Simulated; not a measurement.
# NaYbSe6Ge2, r2SCAN +U: a self-consistent calculation at fixed positions

Program: an electronic-structure code (development build), plane waves with its own PAW datasets. The cell is a stack of two films. It was generated, and needn't be a real material.

## Input

Lengths are in Å, energies in eV and positions fractional. Keys for the starting density, mixing and convergence are left out.

```yaml
crystal:
  lattice:
    - [3.948394, -0.003688, -0.070653]
    - [-0.995538, 6.807165, 0.126876]
    - [-0.185474, 0.173736, 10.966391]
  atoms:
    - { symbol: Na, position: [0.061809, 0.432411, 0.287086] }
    - { symbol: Yb, position: [0.301255, 0.988359, 0.147876] }
    - { symbol: Se, position: [0.941808, 0.179784, 0.028743] }
    - { symbol: Se, position: [0.693284, 0.702379, 0.208574] }
    - { symbol: Ge, position: [0.991782, 0.107891, 0.508902] }
    - { symbol: Ge, position: [0.507732, 0.061678, 0.850709] }
    - { symbol: Se, position: [0.478932, 0.34436, 0.413694] }
    - { symbol: Se, position: [0.032559, 0.34536, 0.736157] }
    - { symbol: Se, position: [0.507965, 0.849684, 0.626225] }
    - { symbol: Se, position: [0.975173, 0.833365, 0.935748] }
kpoints:
  mp_grid: { grid: [5, 3, 2], shift: [0.0, 0.0, 0.0] }
magnetization:
  spin_polarized: false
scf:
  occupations: { method: methfessel_paxton, width: 0.2849 }
hamiltonian:
  pseudopotentials: { kind: paw }
  xc: r2scan
  hubbard:
    projectors: all-electron-ortho-atomic
    sites: [{ species: Yb, l: f, u_eff: 6.69 }]
basis:
  ecutwfc: 500
```

## Result

- Free energy: -56769.1792 eV per cell, -5676.9179 eV per atom (its zero depends on the PAW datasets)
- Energy extrapolated to zero smearing: -56769.1846 eV per cell
- Valence electrons: 157
- k-points at the start of the run: 16
- Spin: not polarised

Electrons near each atom are the smooth valence density's integral over a sphere (radii in Å: Na 1.40, Yb 1.40, Se 1.40, Ge 1.40). The spheres may overlap, only waves up to 11 Å⁻¹ are summed, and the values aren't ionic charges.

| Atom | Electrons |
|---|---|
| Na 1 | 8.64 |
| Yb 2 | 22.30 |
| Se 3 | 15.16 |
| Se 4 | 15.01 |
| Ge 5 | 12.43 |
| Ge 6 | 12.56 |
| Se 7 | 15.00 |
| Se 8 | 14.67 |
| Se 9 | 14.72 |
| Se 10 | 14.88 |

Eigenvalues of the Hubbard occupation matrices (for one spin):

- Yb 2 4f: 0.96 0.99 0.99 1.00 1.00 1.00 1.00

Long-wave Fourier components of the smooth valence density, as its integral over the cell times exp(-iG·r), in electrons:

| h k l | d, Å | Re | Im |
|---|---|---|---|
| 0 0 1 | 10.957 | 14.2 | -8.51 |
| 0 1 0 | 6.804 | 37.1 | -13.4 |
| 0 1 1 | 5.864 | 30.5 | 19.6 |
| 0 1 -1 | 5.699 | 18.7 | 4.05 |
| 0 0 2 | 5.479 | -1.59 | -12.3 |
| 0 1 2 | 4.335 | 41.5 | -33.2 |
| 0 1 -2 | 4.202 | 4.54 | 8.78 |
| 1 0 0 | 3.905 | 7.63 | -4.82 |
| 1 0 -1 | 3.714 | 22.0 | -6.48 |
| 0 0 3 | 3.652 | -14.3 | 2.37 |
| 1 0 1 | 3.644 | 12.5 | 6.57 |
| 1 -1 0 | 3.621 | 3.60 | 7.49 |
| 1 -1 -1 | 3.485 | 14.6 | 2.34 |
| 0 2 0 | 3.402 | -3.80 | 18.0 |

This state isn't known to be the ground state.
